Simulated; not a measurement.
# ScGe, PBE: a self-consistent calculation at fixed positions

Program: an electronic-structure code (development build), plane waves with its own PAW datasets. The cell is a known structure type with other elements put in, then strained and with its atoms displaced. It was generated, and needn't be a real material.

## Input

Lengths are in Å, energies in eV and positions fractional. Keys for the starting density, mixing and convergence are left out.

```yaml
crystal:
  lattice:
    - [-0.110634, 2.729757, 2.759448]
    - [2.746694, -0.005162, 2.653976]
    - [2.771235, 2.648826, -0.029703]
  atoms:
    - { symbol: Sc, position: [0.986734, 0.038305, 0.006179] }
    - { symbol: Ge, position: [0.56145, 0.453732, 0.480035] }
kpoints:
  mp_grid: { grid: [6, 6, 6], shift: [0.5, 0.5, 0.5] }
magnetization:
  spin_polarized: false
scf:
  occupations: { method: cold, width: 0.1284 }
  lower_state_search: "off"
hamiltonian:
  pseudopotentials: { kind: paw }
  xc: pbe
basis:
  ecutwfc: 420
```

## Result

- Free energy: -6431.5445 eV per cell, -3215.7723 eV per atom (its zero depends on the PAW datasets)
- Energy extrapolated to zero smearing: -6431.5466 eV per cell
- Valence electrons: 25
- k-points at the start of the run: 108
- Spin: not polarised

Electrons near each atom are the smooth valence density's integral over a sphere (radii in Å: Sc 1.40, Ge 1.40). The spheres may overlap, only waves up to 11 Å⁻¹ are summed, and the values aren't ionic charges.

| Atom | Electrons |
|---|---|
| Sc 1 | 9.68 |
| Ge 2 | 13.10 |

Long-wave Fourier components of the smooth valence density, as its integral over the cell times exp(-iG·r), in electrons:

| h k l | d, Å | Re | Im |
|---|---|---|---|
| 1 0 0 | 3.279 | -2.67 | 4.43 |
| 0 0 1 | 3.151 | -3.32 | -1.51 |
| 0 1 0 | 3.116 | -3.17 | -4.43 |
| 1 1 1 | 3.111 | -3.52 | -1.57 |
| 0 1 1 | 2.811 | 14.2 | 2.15 |
| 1 1 0 | 2.718 | 14.8 | -1.77 |
| 1 0 1 | 2.690 | 14.4 | -2.09 |
| 1 0 -1 | 2.003 | 10.4 | -3.06 |
| 1 -1 0 | 1.974 | 9.40 | -3.23 |
| 2 1 1 | 1.938 | 10.5 | -2.91 |
| 1 1 2 | 1.915 | 10.7 | 0.19 |
| 1 2 1 | 1.909 | 10.1 | 0.59 |
| 0 1 -1 | 1.887 | 10.5 | 0.39 |
| 1 -1 -1 | 1.726 | -1.35 | 5.75 |

This state isn't known to be the ground state.
